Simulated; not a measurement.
# SnI4, BLYP: a self-consistent calculation at fixed positions

Program: an electronic-structure code (development build), plane waves with its own PAW datasets. The cell is strained, with displaced atoms. It was generated, and needn't be a real material.

## Input

Lengths are in Å, energies in eV and positions fractional. Keys for the starting density, mixing and convergence are left out.

```yaml
crystal:
  lattice:
    - [6.025586, -0.003456, 0.044875]
    - [-0.003456, 5.971973, -0.032925]
    - [0.044875, -0.032925, 6.053779]
  atoms:
    - { symbol: Sn, position: [0.01765, 0.027292, 0.979014] }
    - { symbol: I, position: [0.265416, 0.235547, 0.22392] }
    - { symbol: I, position: [0.761206, 0.756786, 0.231787] }
    - { symbol: I, position: [0.260912, 0.752853, 0.731633] }
    - { symbol: I, position: [0.788098, 0.229233, 0.704963] }
kpoints:
  mp_grid: { grid: [3, 3, 3], shift: [0.5, 0.5, 0.5] }
magnetization:
  spin_polarized: false
scf:
  occupations: { method: cold, width: 0.0393 }
  lower_state_search: "off"
hamiltonian:
  pseudopotentials: { kind: paw }
  xc: blyp
basis:
  ecutwfc: 420
```

## Result

- Free energy: -36163.9642 eV per cell, -7232.7928 eV per atom (its zero depends on the PAW datasets)
- Energy extrapolated to zero smearing: -36163.9642 eV per cell
- Valence electrons: 82
- k-points at the start of the run: 14
- Spin: not polarised

Electrons near each atom are the smooth valence density's integral over a sphere (radii in Å: Sn 1.40, I 1.40). The spheres may overlap, only waves up to 11 Å⁻¹ are summed, and the values aren't ionic charges.

| Atom | Electrons |
|---|---|
| Sn 1 | 12.50 |
| I 2 | 15.20 |
| I 3 | 15.11 |
| I 4 | 15.13 |
| I 5 | 15.18 |

Long-wave Fourier components of the smooth valence density, as its integral over the cell times exp(-iG·r), in electrons:

| h k l | d, Å | Re | Im |
|---|---|---|---|
| 0 0 1 | 6.053 | 10.0 | 1.20 |
| 1 0 0 | 6.025 | 13.8 | -1.66 |
| 0 1 0 | 5.972 | 15.7 | -1.68 |
| 1 0 1 | 4.302 | 10.0 | -0.05 |
| 0 1 -1 | 4.274 | 9.69 | -1.73 |
| 1 -1 0 | 4.244 | 10.7 | 3.17 |
| 1 1 0 | 4.239 | 9.54 | -3.81 |
| 1 0 -1 | 4.239 | 7.95 | -7.36 |
| 0 1 1 | 4.228 | 9.34 | 1.13 |
| 1 -1 1 | 3.505 | 9.45 | -43.9 |
| 1 1 1 | 3.477 | 4.91 | 43.8 |
| 1 1 -1 | 3.468 | -2.76 | -47.5 |
| 1 -1 -1 | 3.445 | 23.2 | 41.2 |
| 0 0 2 | 3.026 | -30.3 | -11.3 |

This state isn't known to be the ground state.
